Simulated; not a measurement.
# SeC2O2, r2SCAN: a self-consistent calculation at fixed positions

Program: an electronic-structure code (development build), plane waves with its own PAW datasets. The system is an isolated atom, molecule or cluster in a periodic box.

## Input

Lengths are in Å, energies in eV and positions fractional. Keys for the starting density, mixing and convergence are left out.

```yaml
crystal:
  lattice:
    - [12.063138, 0.0, 0.0]
    - [0.0, 15.352116, 0.0]
    - [0.0, 0.0, 14.828567]
  atoms:
    - { symbol: Se, position: [0.498859234, 0.500662774, 0.497609764] }
    - { symbol: C, position: [0.468480941, 0.59665699, 0.404401692] }
    - { symbol: O, position: [0.447183817, 0.648619118, 0.363787024] }
    - { symbol: C, position: [0.53033348, 0.407711784, 0.5857219] }
    - { symbol: O, position: [0.552816183, 0.351380882, 0.636212976] }
kpoints:
  mp_grid: { grid: [1, 1, 1], shift: [0.0, 0.0, 0.0] }
magnetization:
  spin_polarized: false
scf:
  occupations: { method: cold, width: 0.0264 }
  lower_state_search: "off"
hamiltonian:
  pseudopotentials: { kind: paw }
  xc: r2scan
basis:
  ecutwfc: 500
```

## Result

- Free energy: -7113.1296 eV per cell, -1422.6259 eV per atom (its zero depends on the PAW datasets)
- Energy extrapolated to zero smearing: -7113.1296 eV per cell
- Valence electrons: 36
- k-points at the start of the run: 1
- Spin: not polarised

Electrons near each atom are the smooth valence density's integral over a sphere (radii in Å: Se 1.40, C 1.06, O 0.95). The spheres may overlap, only waves up to 11 Å⁻¹ are summed, and the values aren't ionic charges.

| Atom | Electrons |
|---|---|
| Se 1 | 15.14 |
| C 2 | 5.46 |
| O 3 | 6.23 |
| C 4 | 4.66 |
| O 5 | 5.93 |

Long-wave Fourier components of the smooth valence density, as its integral over the cell times exp(-iG·r), in electrons:

| h k l | d, Å | Re | Im |
|---|---|---|---|
| 0 1 0 | 15.352 | -29.2 | 0.08 |
| 0 0 1 | 14.829 | -30.0 | -0.37 |
| 1 0 0 | 12.063 | -34.2 | -0.11 |
| 0 1 1 | 10.666 | 34.6 | 0.30 |
| 0 1 -1 | 10.666 | 16.0 | -0.35 |
| 1 1 0 | 9.485 | 31.7 | 0.02 |
| 1 -1 0 | 9.485 | 24.0 | 0.19 |
| 1 0 1 | 9.358 | 25.0 | 0.45 |
| 1 0 -1 | 9.358 | 32.2 | -0.27 |
| 1 1 1 | 7.990 | -33.2 | -0.40 |
| 1 1 -1 | 7.990 | -20.4 | 0.28 |
| 1 -1 1 | 7.990 | -10.6 | -0.41 |
| 1 -1 -1 | 7.990 | -32.6 | 0.18 |
| 0 2 0 | 7.676 | 14.3 | -0.13 |

This state isn't known to be the ground state.
